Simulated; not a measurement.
# S6C2Hg2, r2SCAN: a self-consistent calculation at fixed positions

Program: an electronic-structure code (development build), plane waves with its own PAW datasets. The cell is a known structure type with other elements put in, at an estimated volume. It was generated, and needn't be a real material.

## Input

Lengths are in Å, energies in eV and positions fractional. Keys for the starting density, mixing and convergence are left out.

```yaml
crystal:
  lattice:
    - [6.023572, 0.0, 0.0]
    - [-2.938765, 5.269084, 0.0]
    - [-1.85669, -1.885922, 6.33506]
  atoms:
    - { symbol: S, position: [0.0761, 0.3345, 0.1901] }
    - { symbol: S, position: [0.9239, 0.6655, 0.8099] }
    - { symbol: S, position: [0.2883, 0.2543, 0.7368] }
    - { symbol: S, position: [0.7117, 0.7457, 0.2632] }
    - { symbol: S, position: [0.5024, 0.1401, 0.2804] }
    - { symbol: S, position: [0.4976, 0.8599, 0.7196] }
    - { symbol: C, position: [0.4546, 0.4375, 0.3312] }
    - { symbol: C, position: [0.5454, 0.5625, 0.6688] }
    - { symbol: Hg, position: [0.8822, 0.2511, 0.661] }
    - { symbol: Hg, position: [0.1178, 0.7489, 0.339] }
kpoints:
  mp_grid: { grid: [4, 4, 3], shift: [0.5, 0.0, 0.5] }
magnetization:
  spin_polarized: false
scf:
  occupations: { method: methfessel_paxton, width: 0.1678 }
  lower_state_search: "off"
hamiltonian:
  pseudopotentials: { kind: paw }
  xc: r2scan
basis:
  ecutwfc: 500
```

## Result

- Free energy: -33588.0502 eV per cell, -3358.8050 eV per atom (its zero depends on the PAW datasets)
- Energy extrapolated to zero smearing: -33588.0533 eV per cell
- Valence electrons: 84
- k-points at the start of the run: 24
- Spin: not polarised

Electrons near each atom are the smooth valence density's integral over a sphere (radii in Å: S 1.32, C 1.06, Hg 1.40). The spheres may overlap, only waves up to 11 Å⁻¹ are summed, and the values aren't ionic charges.

| Atom | Electrons |
|---|---|
| S 1 | 5.26 |
| S 2 | 5.26 |
| S 3 | 5.29 |
| S 4 | 5.29 |
| S 5 | 5.26 |
| S 6 | 5.26 |
| C 7 | 3.53 |
| C 8 | 3.53 |
| Hg 9 | 18.69 |
| Hg 10 | 18.69 |

Long-wave Fourier components of the smooth valence density, as its integral over the cell times exp(-iG·r), in electrons:

| h k l | d, Å | Re | Im |
|---|---|---|---|
| 0 0 1 | 6.335 | -21.2 | 0.00 |
| 1 -1 0 | 5.171 | -13.9 | 0.00 |
| 0 1 0 | 5.050 | -5.17 | 0.00 |
| 1 0 0 | 4.883 | 15.2 | 0.00 |
| 1 0 -1 | 4.834 | 10.1 | 0.00 |
| 0 1 -1 | 4.648 | -20.2 | 0.00 |
| 1 -1 -1 | 4.223 | 25.2 | 0.00 |
| 1 -1 1 | 3.820 | -7.82 | 0.00 |
| 0 1 1 | 3.493 | 18.6 | 0.00 |
| 1 0 1 | 3.316 | -18.4 | 0.00 |
| 1 0 -2 | 3.271 | -17.8 | 0.00 |
| 0 0 2 | 3.167 | -28.2 | 0.00 |
| 0 1 -2 | 3.113 | 25.3 | 0.00 |
| 1 1 -1 | 3.044 | -29.6 | 0.00 |

This state isn't known to be the ground state.
